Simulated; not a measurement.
# Mn2Sb2S4Br2, PBE: a self-consistent calculation at fixed positions

Program: an electronic-structure code (development build), plane waves with its own PAW datasets. The cell is strained, with displaced atoms. It was generated, and needn't be a real material.

## Input

Lengths are in Å, energies in eV and positions fractional. Keys for the starting density, mixing and convergence are left out.

```yaml
crystal:
  lattice:
    - [0.037281, 3.89165, -0.021515]
    - [6.360306, -1.8845, -0.207629]
    - [0.498853, 0.055163, -9.558243]
  atoms:
    - { symbol: Mn, position: [0.993018, 0.990881, 0.497351] }
    - { symbol: Sb, position: [0.291712, 0.570167, 0.806944] }
    - { symbol: Sb, position: [0.723868, 0.406242, 0.189212] }
    - { symbol: S, position: [0.923198, 0.866748, 0.751436] }
    - { symbol: S, position: [0.047948, 0.123826, 0.249007] }
    - { symbol: Br, position: [0.375474, 0.761107, 0.42969] }
    - { symbol: Br, position: [0.604046, 0.256342, 0.57146] }
    - { symbol: S, position: [0.378574, 0.721782, 0.04763] }
    - { symbol: S, position: [0.665759, 0.2893, 0.960025] }
    - { symbol: Mn, position: [0.988001, 0.990795, 0.992102] }
kpoints:
  mp_grid: { grid: [5, 3, 2], shift: [0.5, 0.5, 0.0] }
magnetization:
  spin_polarized: false
scf:
  occupations: { method: fermi_dirac }
  lower_state_search: "off"
hamiltonian:
  pseudopotentials: { kind: paw }
  xc: pbe
basis:
  ecutwfc: 420
```

## Result

- Free energy: -29941.8009 eV per cell, -2994.1801 eV per atom (its zero depends on the PAW datasets)
- Energy extrapolated to zero smearing: -29941.5575 eV per cell
- Valence electrons: 98
- k-points at the start of the run: 16
- Spin: not polarised

Electrons near each atom are the smooth valence density's integral over a sphere (radii in Å: Mn 1.40, Sb 1.40, S 1.32, Br 1.40). The spheres may overlap, only waves up to 11 Å⁻¹ are summed, and the values aren't ionic charges.

| Atom | Electrons |
|---|---|
| Mn 1 | 14.21 |
| Sb 2 | 12.84 |
| Sb 3 | 12.97 |
| S 4 | 5.23 |
| S 5 | 5.25 |
| Br 6 | 6.06 |
| Br 7 | 6.02 |
| S 8 | 5.23 |
| S 9 | 5.33 |
| Mn 10 | 14.05 |

Long-wave Fourier components of the smooth valence density, as its integral over the cell times exp(-iG·r), in electrons:

| h k l | d, Å | Re | Im |
|---|---|---|---|
| 0 0 1 | 9.535 | 9.19 | 0.38 |
| 0 1 0 | 6.358 | 9.77 | 0.18 |
| 0 1 1 | 5.514 | -20.6 | -1.63 |
| 0 1 -1 | 5.091 | 1.25 | 0.30 |
| 0 0 2 | 4.768 | 13.1 | 0.87 |
| 0 1 2 | 3.982 | 20.9 | 3.66 |
| 1 0 0 | 3.740 | 15.1 | 2.45 |
| 1 -1 0 | 3.702 | 13.9 | 0.99 |
| 0 1 -2 | 3.666 | 39.3 | 0.29 |
| 1 0 1 | 3.524 | 11.7 | 0.97 |
| 1 -1 -1 | 3.469 | 9.39 | -1.52 |
| 1 0 -1 | 3.441 | -12.3 | 2.17 |
| 1 -1 1 | 3.433 | -12.7 | 4.10 |
| 0 2 0 | 3.179 | 18.9 | 4.95 |

This state isn't known to be the ground state.
